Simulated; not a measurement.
# Fe2BaSi2, PBE: a self-consistent calculation at fixed positions

Program: an electronic-structure code (development build), plane waves with its own PAW datasets. The cell is a known structure type with other elements put in, then strained and with its atoms displaced. It was generated, and needn't be a real material.

## Input

Lengths are in Å, energies in eV and positions fractional. Keys for the starting density, mixing and convergence are left out.

```yaml
crystal:
  lattice:
    - [-0.018255, 3.773255, -0.015245]
    - [3.702227, -0.018255, -0.029722]
    - [1.890138, 1.902197, -6.11941]
  atoms:
    - { symbol: Fe, position: [0.748362, 0.252561, 0.504859] }
    - { symbol: Fe, position: [0.241264, 0.739514, 0.505484] }
    - { symbol: Ba, position: [0.993408, 0.983601, 0.00646] }
    - { symbol: Si, position: [0.341811, 0.331279, 0.309778] }
    - { symbol: Si, position: [0.670275, 0.668159, 0.683349] }
kpoints:
  mp_grid: { grid: [5, 5, 3], shift: [0.0, 0.0, 0.0] }
magnetization:
  spin_polarized: false
scf:
  occupations: { method: fermi_dirac }
  lower_state_search: "off"
hamiltonian:
  pseudopotentials: { kind: paw }
  xc: pbe
basis:
  ecutwfc: 420
```

## Result

- Free energy: -16182.9662 eV per cell, -3236.5932 eV per atom (its zero depends on the PAW datasets)
- Energy extrapolated to zero smearing: -16182.8645 eV per cell
- Valence electrons: 50
- k-points at the start of the run: 38
- Spin: not polarised

Electrons near each atom are the smooth valence density's integral over a sphere (radii in Å: Fe 1.40, Ba 1.40, Si 1.40). The spheres may overlap, only waves up to 11 Å⁻¹ are summed, and the values aren't ionic charges.

| Atom | Electrons |
|---|---|
| Fe 1 | 16.46 |
| Fe 2 | 16.46 |
| Ba 3 | 7.48 |
| Si 4 | 4.01 |
| Si 5 | 4.22 |

Long-wave Fourier components of the smooth valence density, as its integral over the cell times exp(-iG·r), in electrons:

| h k l | d, Å | Re | Im |
|---|---|---|---|
| 0 0 1 | 6.096 | -24.2 | 0.60 |
| 1 0 1 | 3.613 | 2.08 | 0.04 |
| 1 0 0 | 3.596 | 3.44 | 0.28 |
| 0 1 1 | 3.558 | 3.46 | 0.23 |
| 0 1 0 | 3.526 | 1.85 | 0.43 |
| 0 0 2 | 3.048 | 25.0 | -1.88 |
| 1 0 2 | 2.776 | 4.99 | -0.11 |
| 0 1 2 | 2.759 | 3.67 | 0.18 |
| 1 0 -1 | 2.754 | 3.94 | 0.07 |
| 0 1 -1 | 2.715 | 5.19 | 0.39 |
| 1 -1 0 | 2.655 | -17.1 | -0.40 |
| 1 1 1 | 2.629 | -17.0 | -0.29 |
| 1 -1 -1 | 2.440 | 21.7 | 0.79 |
| 1 1 2 | 2.430 | 21.7 | -0.02 |

This state isn't known to be the ground state.
